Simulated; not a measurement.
# Dy2S2, PBE +U: a self-consistent calculation at fixed positions

Program: an electronic-structure code (development build), plane waves with its own PAW datasets. The cell is a known structure type with other elements put in, at an estimated volume. It was generated, and needn't be a real material.

## Input

Lengths are in Å, energies in eV and positions fractional. Keys for the starting density, mixing and convergence are left out.

```yaml
crystal:
  lattice:
    - [5.7950846, 2.8975423, 2.8975423]
    - [2.8975423, 5.7950846, 2.8975423]
    - [2.8975423, 2.8975423, 5.7950846]
  atoms:
    - { symbol: Dy, position: [0.0, 0.0, 0.0], spin: 5.0 }
    - { symbol: Dy, position: [0.5, 0.5, 0.5], spin: -5.0 }
    - { symbol: S, position: [0.25, 0.25, 0.25] }
    - { symbol: S, position: [0.75, 0.75, 0.75] }
kpoints:
  mp_grid: { grid: [5, 5, 5], shift: [0.5, 0.5, 0.5] }
magnetization:
  spin_polarized: true
scf:
  occupations: { method: fermi_dirac, width: 0.0261 }
hamiltonian:
  pseudopotentials: { kind: paw }
  xc: pbe
  hubbard:
    sites: [{ species: Dy, l: f, u_eff: 6.2 }]
    projectors: all-electron-ortho-atomic
basis:
  ecutwfc: 420
```

## Result

- Free energy: -23021.8110 eV per cell, -5755.4527 eV per atom (its zero depends on the PAW datasets)
- Energy extrapolated to zero smearing: -23021.8106 eV per cell
- Valence electrons: 52
- k-points at the start of the run: 63 (the crystal's symmetry wasn't imposed)
- Spin: collinear
- Total spin moment of the cell: about 0.0 μB

Electrons near each atom are the smooth valence density's integral over a sphere (radii in Å: Dy 1.40, S 1.32). The spheres may overlap, only waves up to 11 Å⁻¹ are summed, and the values aren't ionic charges. The spin moments are the program's own, from other spheres that don't overlap.

| Atom | Electrons | Spin moment, μB |
|---|---|---|
| Dy 1 | 17.93 | 4.03 |
| Dy 2 | 17.93 | -4.03 |
| S 3 | 5.40 | 0.00 |
| S 4 | 5.40 | 0.00 |

Long-wave Fourier components of the smooth valence density, as its integral over the cell times exp(-iG·r), in electrons:

| h k l | d, Å | Re | Im |
|---|---|---|---|
| 0 1 1 | 3.346 | 21.1 | 0.00 |
| 1 0 1 | 3.346 | 21.1 | 0.00 |
| 1 1 0 | 3.346 | 21.1 | 0.00 |
| 2 2 2 | 3.346 | 21.1 | 0.00 |
| 1 1 2 | 2.897 | 30.1 | 0.00 |
| 2 1 1 | 2.897 | 30.1 | 0.00 |
| 1 2 1 | 2.897 | 30.1 | 0.00 |
| 0 1 -1 | 2.049 | 19.9 | 0.00 |
| 1 0 -1 | 2.049 | 19.9 | 0.00 |
| 3 2 3 | 2.049 | 19.9 | 0.00 |
| 1 -1 0 | 2.049 | 19.9 | 0.00 |
| 2 3 3 | 2.049 | 19.9 | 0.00 |
| 3 3 2 | 2.049 | 19.9 | 0.00 |
| 0 0 2 | 1.747 | 14.1 | 0.00 |

This state isn't known to be the ground state. An open f shell has many self-consistent states, and a run often ends in a higher one.
